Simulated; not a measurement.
# Sn2LaNi2, PBE: a self-consistent calculation at fixed positions

Program: an electronic-structure code (development build), plane waves with its own PAW datasets. The cell is strained, with displaced atoms. It was generated, and needn't be a real material.

## Input

Lengths are in Å, energies in eV and positions fractional. Keys for the starting density, mixing and convergence are left out.

```yaml
crystal:
  lattice:
    - [-0.089981, 4.551096, -0.084771]
    - [4.493512, -0.089981, 0.034717]
    - [2.162115, 2.327376, -5.331562]
  atoms:
    - { symbol: Sn, position: [0.353775, 0.417028, 0.279169] }
    - { symbol: Sn, position: [0.672856, 0.64372, 0.723951] }
    - { symbol: La, position: [0.015016, 0.014616, 0.988264] }
    - { symbol: Ni, position: [0.72058, 0.227374, 0.53261] }
    - { symbol: Ni, position: [0.22191, 0.76446, 0.508101] }
kpoints:
  mp_grid: { grid: [5, 4, 4], shift: [0.0, 0.5, 0.5] }
magnetization:
  spin_polarized: false
scf:
  occupations: { method: fermi_dirac }
  lower_state_search: "off"
hamiltonian:
  pseudopotentials: { kind: paw }
  xc: pbe
basis:
  ecutwfc: 420
```

## Result

- Free energy: -29979.9824 eV per cell, -5995.9965 eV per atom (its zero depends on the PAW datasets)
- Energy extrapolated to zero smearing: -29979.9223 eV per cell
- Valence electrons: 75
- k-points at the start of the run: 40
- Spin: not polarised

Electrons near each atom are the smooth valence density's integral over a sphere (radii in Å: Sn 1.40, La 1.40, Ni 1.38). The spheres may overlap, only waves up to 11 Å⁻¹ are summed, and the values aren't ionic charges.

| Atom | Electrons |
|---|---|
| Sn 1 | 12.42 |
| Sn 2 | 12.56 |
| La 3 | 8.14 |
| Ni 4 | 17.62 |
| Ni 5 | 17.75 |

Long-wave Fourier components of the smooth valence density, as its integral over the cell times exp(-iG·r), in electrons:

| h k l | d, Å | Re | Im |
|---|---|---|---|
| 0 0 1 | 5.303 | -28.7 | 4.78 |
| 1 0 1 | 4.235 | -11.2 | 1.18 |
| 0 1 0 | 4.156 | -5.53 | 2.48 |
| 1 0 0 | 4.125 | -5.02 | 0.31 |
| 0 1 1 | 4.114 | -5.38 | 2.11 |
| 1 -1 0 | 3.260 | -6.72 | -2.59 |
| 1 1 1 | 3.134 | -7.37 | -7.44 |
| 1 0 2 | 2.841 | 19.8 | -1.39 |
| 1 -1 1 | 2.823 | 31.3 | 1.14 |
| 0 1 -1 | 2.797 | 10.1 | -3.50 |
| 0 1 2 | 2.759 | 16.2 | -2.52 |
| 1 0 -1 | 2.743 | 19.1 | -0.95 |
| 1 -1 -1 | 2.733 | 21.6 | 6.23 |
| 1 1 2 | 2.716 | 26.2 | -0.49 |

This state isn't known to be the ground state.
